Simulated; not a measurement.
# BiSe, r2SCAN0: a self-consistent calculation at fixed positions

Program: an electronic-structure code (development build), plane waves with its own PAW datasets. The cell is a known structure type with other elements put in, then strained and with its atoms displaced. It was generated, and needn't be a real material.

## Input

Lengths are in Å, energies in eV and positions fractional. Keys for the starting density, mixing and convergence are left out.

```yaml
crystal:
  lattice:
    - [0.018636, 3.093677, 3.096599]
    - [3.085646, 0.024819, 3.090416]
    - [3.111685, 3.113532, -0.001219]
  atoms:
    - { symbol: Bi, position: [0.987757, 0.031843, 0.012718] }
    - { symbol: Se, position: [0.510767, 0.483908, 0.527726] }
kpoints:
  mp_grid: { grid: [3, 3, 3], shift: [0, 0, 0] }
magnetization:
  spin_polarized: false
scf:
  occupations: { method: gaussian, width: 0.025 }
hamiltonian:
  pseudopotentials: { kind: paw }
  xc: r2scan0
basis:
  ecutwfc: 500
```

## Result

The hybrid ran on the mesh above. Its free energy and density were then corrected to a 5×5×5 mesh, by adding the change that an r2SCAN run showed between the two meshes.

- Free energy: -17885.9544 eV per cell, -8942.9772 eV per atom (its zero depends on the PAW datasets)
- Valence electrons: 31
- k-points at the start of the run: 14
- Spin: not polarised

Electrons near each atom are the smooth valence density's integral over a sphere (radii in Å: Bi 1.40, Se 1.40). The spheres may overlap, only waves up to 11 Å⁻¹ are summed, and the values aren't ionic charges.

| Atom | Electrons |
|---|---|
| Bi 1 | 12.63 |
| Se 2 | 14.91 |

Long-wave Fourier components of the smooth valence density, as the integral over the cell of the density times exp(-iG·r), in electrons:

| h k l | d, Å | Re | Im |
|---|---|---|---|
| 0 0 1 | 3.588 | -2.63 | 1.34 |
| 1 1 1 | 3.586 | -2.87 | -0.17 |
| 1 0 0 | 3.557 | -2.81 | 1.51 |
| 0 1 0 | 3.548 | -2.92 | -3.01 |
| 1 1 0 | 3.094 | 19.1 | -0.61 |
| 1 0 1 | 3.091 | 18.8 | -2.69 |
| 0 1 1 | 3.089 | 18.8 | -3.03 |
| 1 1 2 | 2.201 | 13.1 | -4.09 |
| 1 0 -1 | 2.189 | 13.5 | 1.70 |
| 2 1 1 | 2.188 | 13.4 | -2.40 |
| 0 1 -1 | 2.185 | 13.2 | 1.68 |
| 1 2 1 | 2.183 | 13.1 | -2.35 |
| 1 -1 0 | 2.169 | 13.1 | -0.02 |
| 2 1 2 | 1.872 | -2.91 | 1.86 |

This state isn't known to be the ground state.
